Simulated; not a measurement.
# AuAs2O6, PBEsol: a self-consistent calculation at fixed positions

Program: an electronic-structure code (development build), plane waves with its own PAW datasets. The cell is a known structure type with other elements put in, then strained and with its atoms displaced. It was generated, and needn't be a real material.

## Input

Lengths are in Å, energies in eV and positions fractional. Keys for the starting density, mixing and convergence are left out.

```yaml
crystal:
  lattice:
    - [4.747835, -0.020048, 0.002864]
    - [-2.39128, 4.109168, -0.000136]
    - [0.002944, 0.001539, 4.906864]
  atoms:
    - { symbol: Au, position: [0.000285, 0.002319, 0.996378] }
    - { symbol: As, position: [0.313057, 0.657056, 0.513591] }
    - { symbol: As, position: [0.668525, 0.325805, 0.500965] }
    - { symbol: O, position: [0.389864, 0.014722, 0.299736] }
    - { symbol: O, position: [0.984294, 0.366001, 0.307731] }
    - { symbol: O, position: [0.622485, 0.626022, 0.297811] }
    - { symbol: O, position: [0.990567, 0.61182, 0.710323] }
    - { symbol: O, position: [0.62699, 0.014142, 0.695533] }
    - { symbol: O, position: [0.365526, 0.369993, 0.69552] }
kpoints:
  mp_grid: { grid: [5, 5, 4], shift: [0.5, 0.5, 0.5] }
magnetization:
  spin_polarized: false
scf:
  occupations: { method: gaussian, width: 0.0975 }
  lower_state_search: "off"
hamiltonian:
  pseudopotentials: { kind: paw }
  xc: pbesol
basis:
  ecutwfc: 420
```

## Result

- Free energy: -25989.4916 eV per cell, -2887.7213 eV per atom (its zero depends on the PAW datasets)
- Energy extrapolated to zero smearing: -25989.4834 eV per cell
- Valence electrons: 85
- k-points at the start of the run: 50
- Spin: not polarised

Electrons near each atom are the smooth valence density's integral over a sphere (radii in Å: Au 1.40, As 1.40, O 0.95). The spheres may overlap, only waves up to 11 Å⁻¹ are summed, and the values aren't ionic charges.

| Atom | Electrons |
|---|---|
| Au 1 | 17.59 |
| As 2 | 16.79 |
| As 3 | 17.63 |
| O 4 | 5.84 |
| O 5 | 5.91 |
| O 6 | 5.74 |
| O 7 | 5.89 |
| O 8 | 5.89 |
| O 9 | 5.84 |

Long-wave Fourier components of the smooth valence density, as its integral over the cell times exp(-iG·r), in electrons:

| h k l | d, Å | Re | Im |
|---|---|---|---|
| 0 0 1 | 4.907 | -19.2 | 1.49 |
| 1 -1 0 | 4.124 | -3.13 | 0.04 |
| 0 1 0 | 4.099 | -1.47 | -2.38 |
| 1 0 0 | 4.093 | -0.13 | 0.35 |
| 1 -1 1 | 3.158 | 23.9 | -0.71 |
| 1 -1 -1 | 3.156 | 25.2 | 0.37 |
| 0 1 1 | 3.147 | 22.8 | 0.64 |
| 1 0 1 | 3.145 | 23.6 | 0.93 |
| 0 1 -1 | 3.145 | 23.7 | 1.98 |
| 1 0 -1 | 3.141 | 21.0 | -0.49 |
| 0 0 2 | 2.453 | 8.42 | -0.84 |
| 1 -2 0 | 2.377 | 15.6 | -1.37 |
| 2 -1 0 | 2.374 | 15.6 | 0.28 |
| 1 1 0 | 2.360 | 14.7 | 1.72 |

This state isn't known to be the ground state.
